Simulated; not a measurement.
# SrNd2CoSe5, PBE: a self-consistent calculation at fixed positions

Program: an electronic-structure code (development build), plane waves with its own PAW datasets. The cell is a known structure type with other elements put in, then strained and with its atoms displaced. It was generated, and needn't be a real material.

## Input

Lengths are in Å, energies in eV and positions fractional. Keys for the starting density, mixing and convergence are left out.

```yaml
crystal:
  lattice:
    - [-0.12985, 6.885807, -0.019601]
    - [4.354455, -0.083021, 0.033883]
    - [2.059806, 3.42081, -6.90437]
  atoms:
    - { symbol: Sr, position: [0.98058, 0.977179, 0.997035] }
    - { symbol: Nd, position: [0.694697, 0.203369, 0.587216] }
    - { symbol: Nd, position: [0.327723, 0.820821, 0.387916] }
    - { symbol: Co, position: [0.497986, 0.48553, 0.9945] }
    - { symbol: Se, position: [0.474657, 0.943938, 0.986966] }
    - { symbol: Se, position: [0.108988, 0.32287, 0.3087] }
    - { symbol: Se, position: [0.580915, 0.342612, 0.303943] }
    - { symbol: Se, position: [0.926149, 0.67633, 0.685956] }
    - { symbol: Se, position: [0.419822, 0.679351, 0.693724] }
kpoints:
  mp_grid: { grid: [3, 4, 3], shift: [0.0, 0.0, 0.5] }
magnetization:
  spin_polarized: false
scf:
  occupations: { method: fermi_dirac }
  lower_state_search: "off"
hamiltonian:
  pseudopotentials: { kind: paw }
  xc: pbe
basis:
  ecutwfc: 420
```

## Result

- Free energy: -50684.4883 eV per cell, -5631.6098 eV per atom (its zero depends on the PAW datasets)
- Energy extrapolated to zero smearing: -50683.9410 eV per cell
- Valence electrons: 135
- k-points at the start of the run: 19
- Spin: not polarised

Electrons near each atom are the smooth valence density's integral over a sphere (radii in Å: Sr 1.40, Nd 1.40, Co 1.39, Se 1.40). The spheres may overlap, only waves up to 11 Å⁻¹ are summed, and the values aren't ionic charges.

| Atom | Electrons |
|---|---|
| Sr 1 | 7.92 |
| Nd 2 | 11.79 |
| Nd 3 | 11.84 |
| Co 4 | 17.02 |
| Se 5 | 15.66 |
| Se 6 | 15.17 |
| Se 7 | 15.32 |
| Se 8 | 15.12 |
| Se 9 | 15.25 |

Long-wave Fourier components of the smooth valence density, as its integral over the cell times exp(-iG·r), in electrons:

| h k l | d, Å | Re | Im |
|---|---|---|---|
| 0 0 1 | 6.911 | -1.42 | 0.17 |
| 1 0 1 | 6.173 | -28.5 | -0.79 |
| 1 0 0 | 6.148 | -32.5 | -3.52 |
| 0 1 0 | 4.169 | -13.6 | 4.41 |
| 0 1 1 | 4.133 | -25.8 | 5.35 |
| 1 0 2 | 3.838 | -4.04 | -2.54 |
| 1 0 -1 | 3.819 | -5.41 | -2.79 |
| 1 -1 0 | 3.743 | -6.34 | 0.73 |
| 1 1 1 | 3.617 | -5.84 | -2.27 |
| 0 0 2 | 3.455 | -0.11 | 2.99 |
| 2 0 1 | 3.441 | -2.13 | 10.6 |
| 1 -1 1 | 3.313 | 17.6 | -1.84 |
| 1 -1 -1 | 3.269 | 17.9 | 4.75 |
| 1 1 0 | 3.218 | 17.6 | -3.69 |

This state isn't known to be the ground state.
